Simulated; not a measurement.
# Sr2MoCaO6, PBE: a self-consistent calculation at fixed positions

Program: an electronic-structure code (development build), plane waves with its own PAW datasets. The cell is a known structure type with other elements put in, at an estimated volume. It was generated, and needn't be a real material.

## Input

Lengths are in Å, energies in eV and positions fractional. Keys for the starting density, mixing and convergence are left out.

```yaml
crystal:
  lattice:
    - [0.000382, 5.739658, 0.0]
    - [5.740214, 0.0, 0.0]
    - [2.868323, 2.869169, -4.08303]
  atoms:
    - { symbol: Sr, position: [0.2477, 0.7505, 0.5028] }
    - { symbol: Sr, position: [0.7523, 0.2495, 0.4972] }
    - { symbol: Mo, position: [0.0, 0.0, 0.0] }
    - { symbol: Ca, position: [0.5, 0.5, 0.0] }
    - { symbol: O, position: [0.25133, 0.23293, 0.51034] }
    - { symbol: O, position: [0.74867, 0.76707, 0.48966] }
    - { symbol: O, position: [0.20984, 0.26875, 0.009] }
    - { symbol: O, position: [0.79016, 0.73125, 0.991] }
    - { symbol: O, position: [0.27428, 0.78411, 0.98446] }
    - { symbol: O, position: [0.72572, 0.21589, 0.01554] }
kpoints:
  mp_grid: { grid: [4, 4, 5], shift: [0.5, 0.5, 0.5] }
magnetization:
  spin_polarized: false
scf:
  occupations: { method: fermi_dirac }
  lower_state_search: "off"
hamiltonian:
  pseudopotentials: { kind: paw }
  xc: pbe
basis:
  ecutwfc: 420
```

## Result

- Free energy: -17276.0341 eV per cell, -1727.6034 eV per atom (its zero depends on the PAW datasets)
- Energy extrapolated to zero smearing: -17276.0340 eV per cell
- Valence electrons: 80
- k-points at the start of the run: 40
- Spin: not polarised

Electrons near each atom are the smooth valence density's integral over a sphere (radii in Å: Sr 1.40, Mo 1.40, Ca 1.40, O 0.95). The spheres may overlap, only waves up to 11 Å⁻¹ are summed, and the values aren't ionic charges.

| Atom | Electrons |
|---|---|
| Sr 1 | 7.99 |
| Sr 2 | 7.99 |
| Mo 3 | 13.13 |
| Ca 4 | 9.49 |
| O 5 | 5.69 |
| O 6 | 5.69 |
| O 7 | 5.69 |
| O 8 | 5.69 |
| O 9 | 5.69 |
| O 10 | 5.69 |

Long-wave Fourier components of the smooth valence density, as its integral over the cell times exp(-iG·r), in electrons:

| h k l | d, Å | Re | Im |
|---|---|---|---|
| 0 1 0 | 4.697 | 5.00 | 0.00 |
| 1 0 0 | 4.696 | 3.91 | 0.00 |
| 1 0 1 | 4.695 | 5.12 | 0.00 |
| 0 1 1 | 4.695 | 1.35 | 0.00 |
| 0 0 1 | 4.083 | 14.7 | 0.00 |
| 1 1 1 | 4.059 | 14.4 | 0.00 |
| 1 -1 0 | 4.059 | 13.9 | 0.00 |
| 1 1 0 | 2.879 | 12.2 | 0.00 |
| 1 -1 1 | 2.879 | 12.5 | 0.00 |
| 1 -1 -1 | 2.878 | 11.9 | 0.00 |
| 1 1 2 | 2.878 | 12.5 | 0.00 |
| 0 2 1 | 2.870 | 13.4 | 0.00 |
| 2 0 1 | 2.870 | 13.7 | 0.00 |
| 0 1 -1 | 2.460 | 1.84 | 0.00 |

This state isn't known to be the ground state.
